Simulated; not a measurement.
# Ti2In2Au4CaS, r2SCAN: a self-consistent calculation at fixed positions

Program: an electronic-structure code (development build), plane waves with its own PAW datasets. The cell is a stack of two films. It was generated, and needn't be a real material.

## Input

Lengths are in Å, energies in eV and positions fractional. Keys for the starting density, mixing and convergence are left out.

```yaml
crystal:
  lattice:
    - [4.470855, 0.038984, -0.017763]
    - [-0.055132, -6.079744, 0.311259]
    - [-0.030881, -0.382631, 7.651947]
  atoms:
    - { symbol: Ti, position: [0.236742, 0.77157, 0.22024], spin: -2.46 }
    - { symbol: Ti, position: [0.676986, 0.218009, 0.561321], spin: 2.46 }
    - { symbol: In, position: [0.25668, 0.321087, 0.166466] }
    - { symbol: In, position: [0.737528, 0.81238, 0.522714] }
    - { symbol: Au, position: [0.728753, 0.57743, 0.18038] }
    - { symbol: Au, position: [0.199354, 0.002275, 0.558359] }
    - { symbol: Au, position: [0.71248, 0.045359, 0.180085] }
    - { symbol: Au, position: [0.243194, 0.529403, 0.497305] }
    - { symbol: Ca, position: [0.280313, 0.643097, 0.875771] }
    - { symbol: S, position: [0.288207, 0.204308, 0.815256] }
kpoints:
  mp_grid: { grid: [4, 3, 3], shift: [0.0, 0.5, 0.0] }
magnetization:
  spin_polarized: true
scf:
  occupations: { method: gaussian, width: 0.0839 }
  lower_state_search: "off"
hamiltonian:
  pseudopotentials: { kind: paw }
  xc: r2scan
basis:
  ecutwfc: 500
```

## Result

- Free energy: -71614.6442 eV per cell, -7161.4644 eV per atom (its zero depends on the PAW datasets)
- Valence electrons: 142
- Spin: collinear
- Total spin moment of the cell: about 0.6 μB

Electrons near each atom are the smooth valence density's integral over a sphere (radii in Å: Ti 1.40, In 1.40, Au 1.40, Ca 1.40, S 1.32). The spheres may overlap, only waves up to 11 Å⁻¹ are summed, and the values aren't ionic charges. The spin moments are the program's own, from other spheres that don't overlap.

| Atom | Electrons | Spin moment, μB |
|---|---|---|
| Ti 1 | 11.08 | -0.27 |
| Ti 2 | 10.86 | 0.72 |
| In 3 | 11.68 | 0.00 |
| In 4 | 11.87 | 0.00 |
| Au 5 | 18.07 | -0.01 |
| Au 6 | 18.27 | 0.01 |
| Au 7 | 17.94 | -0.01 |
| Au 8 | 18.04 | 0.01 |
| Ca 9 | 8.51 | -0.01 |
| S 10 | 5.33 | 0.00 |

Long-wave Fourier components of the smooth valence density, as its integral over the cell times exp(-iG·r), in electrons:

| h k l | d, Å | Re | Im |
|---|---|---|---|
| 0 0 1 | 7.622 | -24.4 | -29.9 |
| 0 1 0 | 6.056 | 0.71 | 8.07 |
| 0 1 1 | 4.993 | -3.25 | 4.01 |
| 0 1 -1 | 4.524 | -14.8 | -8.74 |
| 1 0 0 | 4.470 | -7.11 | -11.9 |
| 1 0 -1 | 3.867 | -20.8 | 7.24 |
| 1 0 1 | 3.845 | 12.9 | 12.5 |
| 0 0 2 | 3.811 | 6.46 | -40.6 |
| 1 -1 0 | 3.627 | 1.08 | 7.94 |
| 1 1 0 | 3.567 | 2.96 | 15.6 |
| 0 1 2 | 3.383 | -7.03 | -11.2 |
| 1 -1 -1 | 3.362 | -4.88 | 1.84 |
| 1 1 1 | 3.300 | -0.46 | 1.42 |
| 1 -1 1 | 3.194 | 4.38 | 0.72 |

This state isn't known to be the ground state.
